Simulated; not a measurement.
# O3Ti3LaSb3Cu, a composed functional: a self-consistent calculation at fixed positions

Program: an electronic-structure code (development build), plane waves with its own PAW datasets. The cell is a stack of two films. It was generated, and needn't be a real material.

## Input

Lengths are in Å, energies in eV and positions fractional. Keys for the starting density, mixing and convergence are left out.

```yaml
crystal:
  lattice:
    - [3.891903, 0.052921, 0.040049]
    - [-0.052921, -3.982752, -0.072773]
    - [0.135265, 0.24579, 13.241129]
  atoms:
    - { symbol: O, position: [0.504915, 0.094318, 0.073159] }
    - { symbol: O, position: [0.024359, 0.080484, 0.220023] }
    - { symbol: O, position: [0.037064, 0.61447, 0.0683] }
    - { symbol: Ti, position: [0.033808, 0.10865, 0.071578] }
    - { symbol: La, position: [0.54096, 0.595638, 0.217367] }
    - { symbol: Sb, position: [0.783779, 0.164211, 0.897409] }
    - { symbol: Sb, position: [0.27019, 0.659867, 0.399167] }
    - { symbol: Ti, position: [0.767225, 0.165959, 0.47] }
    - { symbol: Ti, position: [0.263915, 0.636447, 0.826252] }
    - { symbol: Sb, position: [0.759154, 0.651042, 0.650332] }
    - { symbol: Cu, position: [0.281015, 0.169592, 0.648425] }
kpoints:
  mp_grid: { grid: [5, 5, 2], shift: [0.0, 0.5, 0.0] }
magnetization:
  spin_polarized: false
scf:
  occupations: { method: gaussian, width: 0.2266 }
  lower_state_search: "off"
hamiltonian:
  pseudopotentials: { kind: paw }
  xc: { exchange: pbe, correlation: vwn5 }
basis:
  ecutwfc: 420
```

## Result

- Free energy: -41902.5478 eV per cell, -3809.3225 eV per atom (its zero depends on the PAW datasets)
- Energy extrapolated to zero smearing: -41902.4646 eV per cell
- Valence electrons: 129
- k-points at the start of the run: 26
- Spin: not polarised

Electrons near each atom are the smooth valence density's integral over a sphere (radii in Å: O 0.95, Ti 1.40, La 1.40, Sb 1.40, Cu 1.40). The spheres may overlap, only waves up to 11 Å⁻¹ are summed, and the values aren't ionic charges.

| Atom | Electrons |
|---|---|
| O 1 | 5.77 |
| O 2 | 5.65 |
| O 3 | 5.71 |
| Ti 4 | 11.93 |
| La 5 | 8.30 |
| Sb 6 | 13.31 |
| Sb 7 | 13.46 |
| Ti 8 | 10.62 |
| Ti 9 | 10.64 |
| Sb 10 | 13.15 |
| Cu 11 | 18.41 |

Long-wave Fourier components of the smooth valence density, as its integral over the cell times exp(-iG·r), in electrons:

| h k l | d, Å | Re | Im |
|---|---|---|---|
| 0 0 1 | 13.232 | -1.45 | 8.98 |
| 0 0 2 | 6.616 | 2.62 | -14.4 |
| 0 0 3 | 4.411 | 7.13 | -6.72 |
| 0 1 0 | 3.980 | 6.65 | -10.5 |
| 1 0 0 | 3.890 | 6.35 | -7.50 |
| 0 1 -1 | 3.850 | 0.78 | -4.34 |
| 0 1 1 | 3.773 | 13.7 | -5.92 |
| 1 0 1 | 3.752 | 10.5 | 1.60 |
| 1 0 -1 | 3.712 | 10.2 | 9.08 |
| 0 1 -2 | 3.466 | 21.0 | -1.61 |
| 1 0 2 | 3.383 | 3.60 | 8.12 |
| 0 1 2 | 3.357 | -1.26 | -21.0 |
| 1 0 -2 | 3.325 | 10.0 | 13.6 |
| 0 0 4 | 3.308 | -30.4 | 12.4 |

This state isn't known to be the ground state.
